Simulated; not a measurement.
# KZn4P3, PBE: a self-consistent calculation at fixed positions

Program: an electronic-structure code (development build), plane waves with its own PAW datasets. The cell is a known structure type with other elements put in, then strained and with its atoms displaced. It was generated, and needn't be a real material.

## Input

Lengths are in Å, energies in eV and positions fractional. Keys for the starting density, mixing and convergence are left out.

```yaml
crystal:
  lattice:
    - [3.973928, -0.02018, -0.061477]
    - [-2.00444, 3.438848, -0.028315]
    - [-2.159334, 0.968282, 10.757969]
  atoms:
    - { symbol: K, position: [0.4757, 0.472052, 0.513008] }
    - { symbol: Zn, position: [0.08426, 0.922251, 0.291493] }
    - { symbol: Zn, position: [0.903723, 0.114872, 0.725724] }
    - { symbol: Zn, position: [0.29312, 0.693583, 0.880476] }
    - { symbol: Zn, position: [0.727106, 0.318066, 0.095619] }
    - { symbol: P, position: [0.247505, 0.777597, 0.684506] }
    - { symbol: P, position: [0.770001, 0.213076, 0.322842] }
    - { symbol: P, position: [0.966743, 0.995182, 0.993636] }
kpoints:
  mp_grid: { grid: [5, 5, 2], shift: [0.5, 0.0, 0.0] }
magnetization:
  spin_polarized: false
scf:
  occupations: { method: methfessel_paxton, width: 0.0204 }
  lower_state_search: "off"
hamiltonian:
  pseudopotentials: { kind: paw }
  xc: pbe
basis:
  ecutwfc: 420
```

## Result

- Free energy: -17082.2973 eV per cell, -2135.2872 eV per atom (its zero depends on the PAW datasets)
- Energy extrapolated to zero smearing: -17082.2973 eV per cell
- Valence electrons: 72
- k-points at the start of the run: 26
- Spin: not polarised

Electrons near each atom are the smooth valence density's integral over a sphere (radii in Å: K 1.40, Zn 1.40, P 1.39). The spheres may overlap, only waves up to 11 Å⁻¹ are summed, and the values aren't ionic charges.

| Atom | Electrons |
|---|---|
| K 1 | 8.00 |
| Zn 2 | 11.51 |
| Zn 3 | 11.54 |
| Zn 4 | 11.49 |
| Zn 5 | 11.21 |
| P 6 | 4.99 |
| P 7 | 4.76 |
| P 8 | 4.57 |

Long-wave Fourier components of the smooth valence density, as the integral over the cell of the density times exp(-iG·r), in electrons:

| h k l | d, Å | Re | Im |
|---|---|---|---|
| 0 0 1 | 10.738 | 5.55 | 2.56 |
| 0 0 2 | 5.369 | -8.63 | 2.12 |
| 0 0 3 | 3.579 | 4.42 | -2.17 |
| 1 -1 -1 | 3.437 | 6.69 | 3.56 |
| 0 1 0 | 3.420 | 5.55 | -2.33 |
| 1 0 0 | 3.386 | 8.43 | 0.40 |
| 1 0 -1 | 3.376 | -4.08 | 4.33 |
| 1 -1 0 | 3.370 | -4.53 | 2.15 |
| 0 1 1 | 3.329 | -5.41 | -1.12 |
| 0 1 -1 | 3.194 | 2.90 | 1.73 |
| 1 -1 -2 | 3.185 | 4.96 | -3.62 |
| 1 0 1 | 3.099 | 6.24 | 0.90 |
| 1 0 -2 | 3.078 | -33.5 | -0.17 |
| 1 -1 1 | 3.031 | -34.2 | -1.79 |

This state isn't known to be the ground state.
